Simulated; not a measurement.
# B, r2SCAN: a self-consistent calculation at fixed positions

Program: an electronic-structure code (development build), plane waves with its own PAW datasets. The system is an isolated atom, molecule or cluster in a periodic box.

## Input

Lengths are in Å, energies in eV and positions fractional. Keys for the starting density, mixing and convergence are left out.

```yaml
crystal:
  lattice:
    - [11.746739, 0.0, 0.0]
    - [0.0, 9.208108, 0.0]
    - [0.0, 0.0, 11.530847]
  atoms:
    - { symbol: B, position: [0.765173, 0.954131, 0.75585] }
kpoints:
  mp_grid: { grid: [1, 1, 1], shift: [0.0, 0.0, 0.0] }
magnetization:
  spin_polarized: false
scf:
  occupations: { method: gaussian, width: 0.0566 }
  lower_state_search: "off"
hamiltonian:
  pseudopotentials: { kind: paw }
  xc: r2scan
basis:
  ecutwfc: 500
```

## Result

- Free energy: -149.5869 eV per cell, -149.5869 eV per atom (its zero depends on the PAW datasets)
- Energy extrapolated to zero smearing: -149.5570 eV per cell
- Valence electrons: 3
- k-points at the start of the run: 1
- Spin: not polarised

Electrons near each atom are the smooth valence density's integral over a sphere (radii in Å: B 1.15). The spheres may overlap, only waves up to 11 Å⁻¹ are summed, and the values aren't ionic charges.

| Atom | Electrons |
|---|---|
| B 1 | 1.86 |

Long-wave Fourier components of the smooth valence density, as its integral over the cell times exp(-iG·r), in electrons:

| h k l | d, Å | Re | Im |
|---|---|---|---|
| 1 0 0 | 11.747 | 0.27 | 2.78 |
| 0 0 1 | 11.531 | 0.10 | 2.79 |
| 0 1 0 | 9.208 | 2.56 | 0.76 |
| 1 0 1 | 8.229 | -2.58 | 0.34 |
| 1 0 -1 | 8.229 | 2.60 | -0.15 |
| 1 1 0 | 7.247 | -0.48 | 2.45 |
| 1 -1 0 | 7.247 | 0.94 | 2.32 |
| 0 1 1 | 7.195 | -0.62 | 2.41 |
| 0 1 -1 | 7.195 | 0.80 | -2.36 |
| 1 1 1 | 6.136 | -2.30 | -0.36 |
| 1 1 -1 | 6.136 | 2.27 | 0.53 |
| 1 -1 1 | 6.136 | -2.13 | 0.95 |
| 1 -1 -1 | 6.136 | 2.19 | -0.79 |
| 2 0 0 | 5.873 | -2.24 | 0.43 |

A later search on this cell and these settings reached a state 13 meV per atom lower, so the state above isn't the ground state.
